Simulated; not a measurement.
# Hg2Co3Cl4, a composed functional: a self-consistent calculation at fixed positions

Program: an electronic-structure code (development build), plane waves with its own PAW datasets. The cell is a crystal's, with a point defect. It was generated, and needn't be a real material.

## Input

Lengths are in Å, energies in eV and positions fractional. Keys for the starting density, mixing and convergence are left out.

```yaml
crystal:
  lattice:
    - [4.296975, 4.373061, -0.008296]
    - [4.090073, -4.16616, 0.043974]
    - [-0.035678, 0.05227, -8.321023]
  atoms:
    - { symbol: Hg, position: [0.984442, 0.002304, 0.991046] }
    - { symbol: Hg, position: [0.002735, 0.019713, 0.513546] }
    - { symbol: Co, position: [0.248894, 0.753692, 0.006203] }
    - { symbol: Co, position: [0.748513, 0.252051, 0.99648] }
    - { symbol: Co, position: [0.747031, 0.252431, 0.499473] }
    - { symbol: Cl, position: [0.25458, 0.220536, 0.227942] }
    - { symbol: Cl, position: [0.251284, 0.255382, 0.769871] }
    - { symbol: Cl, position: [0.738832, 0.756307, 0.242356] }
    - { symbol: Cl, position: [0.739928, 0.725382, 0.758984] }
kpoints:
  mp_grid: { grid: [3, 3, 2], shift: [0.0, 0.5, 0.5] }
magnetization:
  spin_polarized: false
scf:
  occupations: { method: fermi_dirac, width: 0.0268 }
  lower_state_search: "off"
hamiltonian:
  pseudopotentials: { kind: paw }
  xc: { exchange: slater, correlation: lyp }
basis:
  ecutwfc: 420
```

## Result

- Free energy: -46019.7688 eV per cell, -5113.3076 eV per atom (its zero depends on the PAW datasets)
- Energy extrapolated to zero smearing: -46019.6719 eV per cell
- Valence electrons: 119
- k-points at the start of the run: 9
- Spin: not polarised

Electrons near each atom are the smooth valence density's integral over a sphere (radii in Å: Hg 1.40, Co 1.39, Cl 1.28). The spheres may overlap, only waves up to 11 Å⁻¹ are summed, and the values aren't ionic charges.

| Atom | Electrons |
|---|---|
| Hg 1 | 19.02 |
| Hg 2 | 18.69 |
| Co 3 | 16.08 |
| Co 4 | 16.39 |
| Co 5 | 16.33 |
| Cl 6 | 5.99 |
| Cl 7 | 6.00 |
| Cl 8 | 5.98 |
| Cl 9 | 5.98 |

Long-wave Fourier components of the smooth valence density, as its integral over the cell times exp(-iG·r), in electrons:

| h k l | d, Å | Re | Im |
|---|---|---|---|
| 0 0 1 | 8.320 | 18.5 | 2.31 |
| 1 0 0 | 6.130 | 33.8 | 17.0 |
| 0 1 0 | 5.837 | 34.8 | -17.8 |
| 1 0 1 | 4.941 | -0.72 | -11.4 |
| 1 0 -1 | 4.929 | 1.12 | -16.3 |
| 0 1 -1 | 4.812 | -0.53 | 15.6 |
| 0 1 1 | 4.745 | 1.91 | 15.7 |
| 1 -1 0 | 4.266 | 7.90 | 1.65 |
| 1 1 0 | 4.190 | 53.6 | -2.90 |
| 0 0 2 | 4.160 | 53.6 | -1.30 |
| 1 -1 1 | 3.816 | -12.5 | 1.82 |
| 1 -1 -1 | 3.776 | -11.6 | -3.03 |
| 1 1 -1 | 3.756 | 12.2 | 0.98 |
| 1 1 1 | 3.729 | 12.2 | 4.59 |

This state isn't known to be the ground state.
